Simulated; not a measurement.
# Tb3Zn3SiGa2, r2SCAN: a self-consistent calculation at fixed positions

Program: an electronic-structure code (development build), plane waves with its own PAW datasets. The cell is a known structure type with other elements put in, at an estimated volume. It was generated, and needn't be a real material.

## Input

Lengths are in Å, energies in eV and positions fractional. Keys for the starting density, mixing and convergence are left out.

```yaml
crystal:
  lattice:
    - [7.147255, 0.0, 0.0]
    - [-3.573627, 6.189707, 0.0]
    - [0.0, 0.0, 4.370153]
  atoms:
    - { symbol: Tb, position: [0.564, 0.0, 0.5] }
    - { symbol: Tb, position: [0.436, 0.436, 0.5] }
    - { symbol: Tb, position: [0.0, 0.564, 0.5] }
    - { symbol: Zn, position: [0.244, 0.0, 0.0] }
    - { symbol: Zn, position: [0.756, 0.756, 0.0] }
    - { symbol: Zn, position: [0.0, 0.244, 0.0] }
    - { symbol: Si, position: [0.0, 0.0, 0.5] }
    - { symbol: Ga, position: [0.3333, 0.6667, 0.0] }
    - { symbol: Ga, position: [0.6667, 0.3333, 0.0] }
kpoints:
  mp_grid: { grid: [3, 3, 4], shift: [0.0, 0.0, 0.0] }
magnetization:
  spin_polarized: false
scf:
  occupations: { method: fermi_dirac, width: 0.0601 }
  lower_state_search: standard
hamiltonian:
  pseudopotentials: { kind: paw }
  xc: r2scan
basis:
  ecutwfc: 500
```

## Result

- Free energy: -48054.9648 eV per cell, -5339.4405 eV per atom (its zero depends on the PAW datasets)
- Energy extrapolated to zero smearing: -48054.8730 eV per cell
- Valence electrons: 123
- k-points at the start of the run: 19 (the crystal's symmetry wasn't imposed)
- Spin: not polarised

Electrons near each atom are the smooth valence density's integral over a sphere (radii in Å: Tb 1.40, Zn 1.40, Si 1.40, Ga 1.40). The spheres may overlap, only waves up to 11 Å⁻¹ are summed, and the values aren't ionic charges.

| Atom | Electrons |
|---|---|
| Tb 1 | 16.81 |
| Tb 2 | 16.81 |
| Tb 3 | 16.80 |
| Zn 4 | 11.18 |
| Zn 5 | 11.18 |
| Zn 6 | 11.18 |
| Si 7 | 3.12 |
| Ga 8 | 12.16 |
| Ga 9 | 12.16 |

Long-wave Fourier components of the smooth valence density, as its integral over the cell times exp(-iG·r), in electrons:

| h k l | d, Å | Re | Im |
|---|---|---|---|
| 0 1 0 | 6.190 | -11.0 | 0.00 |
| 1 0 0 | 6.190 | -11.0 | 0.00 |
| 1 -1 0 | 6.190 | -11.0 | 0.00 |
| 0 0 1 | 4.370 | 5.67 | -0.01 |
| 1 1 0 | 3.574 | -1.68 | 1.86 |
| 1 -2 0 | 3.574 | -1.68 | 1.86 |
| 2 -1 0 | 3.574 | -1.68 | -1.86 |
| 0 1 1 | 3.570 | 9.26 | 0.00 |
| 0 1 -1 | 3.570 | 9.26 | 0.00 |
| 1 0 1 | 3.570 | 9.26 | 0.00 |
| 1 0 -1 | 3.570 | 9.26 | 0.00 |
| 1 -1 1 | 3.570 | 9.24 | 0.00 |
| 1 -1 -1 | 3.570 | 9.24 | 0.00 |
| 0 2 0 | 3.095 | 11.5 | 0.00 |

This state isn't known to be the ground state.
